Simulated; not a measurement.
# Sr2C12Ge2Te2, PBE: a self-consistent calculation at fixed positions

Program: an electronic-structure code (development build), plane waves with its own PAW datasets. The cell is a slab in vacuum. It was generated, and needn't be a real material.

## Input

Lengths are in Å, energies in eV and positions fractional. Keys for the starting density, mixing and convergence are left out.

```yaml
crystal:
  lattice:
    - [7.045486, 0.0, 0.0]
    - [-1.665913, 4.597136, 0.0]
    - [0.0, 0.0, 22.48618368]
  atoms:
    - { symbol: Sr, position: [0.684623, 0.197137, 0.46585546] }
    - { symbol: Sr, position: [0.290943, 0.526641, 0.61150754] }
    - { symbol: C, position: [0.043334, 0.627797, 0.45644927] }
    - { symbol: C, position: [0.623197, 0.888549, 0.60119641] }
    - { symbol: C, position: [0.131517, 0.11892, 0.41956696] }
    - { symbol: C, position: [0.742296, 0.448439, 0.56699116] }
    - { symbol: C, position: [0.27787, 0.636035, 0.36408065] }
    - { symbol: C, position: [0.868202, 0.946767, 0.51162792] }
    - { symbol: C, position: [0.652893, 0.02116, 0.36204517] }
    - { symbol: C, position: [0.258102, 0.306575, 0.5094784] }
    - { symbol: C, position: [0.356582, 0.87012, 0.47328443] }
    - { symbol: C, position: [0.962593, 0.166964, 0.62413391] }
    - { symbol: C, position: [0.519033, 0.517661, 0.41923141] }
    - { symbol: C, position: [0.111173, 0.830739, 0.56350845] }
    - { symbol: Ge, position: [0.126773, 0.939562, 0.49101058] }
    - { symbol: Ge, position: [0.724804, 0.25304, 0.63795483] }
    - { symbol: Te, position: [0.261272, 0.494262, 0.43967973] }
    - { symbol: Te, position: [0.866382, 0.810146, 0.58775043] }
kpoints:
  mp_grid: { grid: [3, 4, 1], shift: [0.5, 0.0, 0.0] }
magnetization:
  spin_polarized: false
scf:
  occupations: { method: fermi_dirac }
hamiltonian:
  pseudopotentials: { kind: paw }
  xc: pbe
basis:
  ecutwfc: 420
```

## Result

- Free energy: -32577.6760 eV per cell, -1809.8709 eV per atom (its zero depends on the PAW datasets)
- Energy extrapolated to zero smearing: -32577.4576 eV per cell
- Valence electrons: 128
- k-points at the start of the run: 7
- Spin: not polarised

Electrons near each atom are the smooth valence density's integral over a sphere (radii in Å: Sr 1.40, C 1.06, Ge 1.40, Te 1.40). The spheres may overlap, only waves up to 11 Å⁻¹ are summed, and the values aren't ionic charges.

| Atom | Electrons |
|---|---|
| Sr 1 | 8.36 |
| Sr 2 | 8.22 |
| C 3 | 4.11 |
| C 4 | 3.90 |
| C 5 | 3.91 |
| C 6 | 4.12 |
| C 7 | 3.47 |
| C 8 | 3.95 |
| C 9 | 2.93 |
| C 10 | 4.10 |
| C 11 | 3.97 |
| C 12 | 3.98 |
| C 13 | 3.59 |
| C 14 | 4.27 |
| Ge 15 | 16.23 |
| Ge 16 | 13.94 |
| Te 17 | 16.54 |
| Te 18 | 16.35 |

Long-wave Fourier components of the smooth valence density, as its integral over the cell times exp(-iG·r), in electrons:

| h k l | d, Å | Re | Im |
|---|---|---|---|
| 0 0 1 | 22.486 | -109 | 13.6 |
| 0 0 2 | 11.243 | 63.2 | -17.0 |
| 0 0 3 | 7.495 | -14.9 | 7.15 |
| 1 0 0 | 6.624 | 13.1 | -3.18 |
| 1 0 1 | 6.354 | -32.0 | 13.4 |
| 1 0 -1 | 6.354 | 5.70 | 0.16 |
| 1 0 2 | 5.707 | 41.5 | -25.3 |
| 1 0 -2 | 5.707 | -15.8 | -4.08 |
| 0 0 4 | 5.622 | -14.3 | 10.8 |
| 1 0 3 | 4.963 | -37.5 | 31.0 |
| 1 0 -3 | 4.963 | 15.3 | 9.59 |
| 0 1 0 | 4.597 | 3.07 | 2.02 |
| 1 -1 0 | 4.577 | 0.96 | 6.38 |
| 0 1 1 | 4.504 | -1.00 | -0.76 |

This state isn't known to be the ground state.
